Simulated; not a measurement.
# B2La5N6, r2SCAN: a self-consistent calculation at fixed positions

Program: an electronic-structure code (development build), plane waves with its own PAW datasets. The cell is strained, with displaced atoms. It was generated, and needn't be a real material.

## Input

Lengths are in Å, energies in eV and positions fractional. Keys for the starting density, mixing and convergence are left out.

```yaml
crystal:
  lattice:
    - [-0.004363, 3.704068, 0.012954]
    - [6.303761, -1.859489, 0.000438]
    - [2.50394, -0.033695, -8.720156]
  atoms:
    - { symbol: B, position: [0.921928, 0.867688, 0.587462] }
    - { symbol: B, position: [0.07895, 0.114674, 0.429951] }
    - { symbol: La, position: [0.37237, 0.748418, 0.373658] }
    - { symbol: La, position: [0.612558, 0.271427, 0.622742] }
    - { symbol: La, position: [0.295085, 0.62038, 0.831253] }
    - { symbol: La, position: [0.688124, 0.406961, 0.168801] }
    - { symbol: "N", position: [0.029352, 0.054001, 0.262774] }
    - { symbol: "N", position: [0.948095, 0.954925, 0.726823] }
    - { symbol: "N", position: [0.332295, 0.696926, 0.089231] }
    - { symbol: "N", position: [0.672097, 0.341789, 0.918096] }
    - { symbol: La, position: [0.00361, 0.974633, 0.019924] }
    - { symbol: "N", position: [0.158082, 0.350266, 0.40633] }
    - { symbol: "N", position: [0.816292, 0.66609, 0.581508] }
kpoints:
  mp_grid: { grid: [5, 3, 2], shift: [0.5, 0.5, 0.0] }
magnetization:
  spin_polarized: false
scf:
  occupations: { method: fermi_dirac }
  lower_state_search: "off"
hamiltonian:
  pseudopotentials: { kind: paw }
  xc: r2scan
basis:
  ecutwfc: 500
```

## Result

- Free energy: -33963.2504 eV per cell, -2612.5577 eV per atom (its zero depends on the PAW datasets)
- Energy extrapolated to zero smearing: -33963.2238 eV per cell
- Valence electrons: 91
- k-points at the start of the run: 16
- Spin: not polarised

Electrons near each atom are the smooth valence density's integral over a sphere (radii in Å: B 1.15, La 1.40, N 1.02). The spheres may overlap, only waves up to 11 Å⁻¹ are summed, and the values aren't ionic charges.

| Atom | Electrons |
|---|---|
| B 1 | 4.47 |
| B 2 | 3.63 |
| La 3 | 8.30 |
| La 4 | 8.26 |
| La 5 | 8.28 |
| La 6 | 8.29 |
| N 7 | 4.89 |
| N 8 | 4.96 |
| N 9 | 4.88 |
| N 10 | 4.77 |
| La 11 | 8.31 |
| N 12 | 5.07 |
| N 13 | 5.28 |

Long-wave Fourier components of the smooth valence density, as the integral over the cell of the density times exp(-iG·r), in electrons:

| h k l | d, Å | Re | Im |
|---|---|---|---|
| 0 0 1 | 8.723 | -0.47 | -1.64 |
| 0 1 0 | 6.059 | -2.69 | 3.19 |
| 0 1 1 | 5.775 | -2.09 | 0.77 |
| 0 1 -1 | 4.437 | 0.81 | 2.07 |
| 0 0 2 | 4.361 | 1.56 | -2.28 |
| 0 1 2 | 4.117 | -2.10 | -1.22 |
| 1 -1 0 | 3.542 | 5.46 | -1.60 |
| 1 0 0 | 3.542 | 4.73 | 0.28 |
| 1 -1 -1 | 3.387 | -7.85 | -1.11 |
| 1 0 1 | 3.369 | -7.76 | -0.98 |
| 1 0 -1 | 3.200 | 4.86 | 0.24 |
| 1 -1 1 | 3.187 | 1.81 | -1.16 |
| 0 1 -2 | 3.152 | -1.42 | 2.43 |
| 0 2 1 | 3.142 | 10.7 | 0.28 |

This state isn't known to be the ground state.
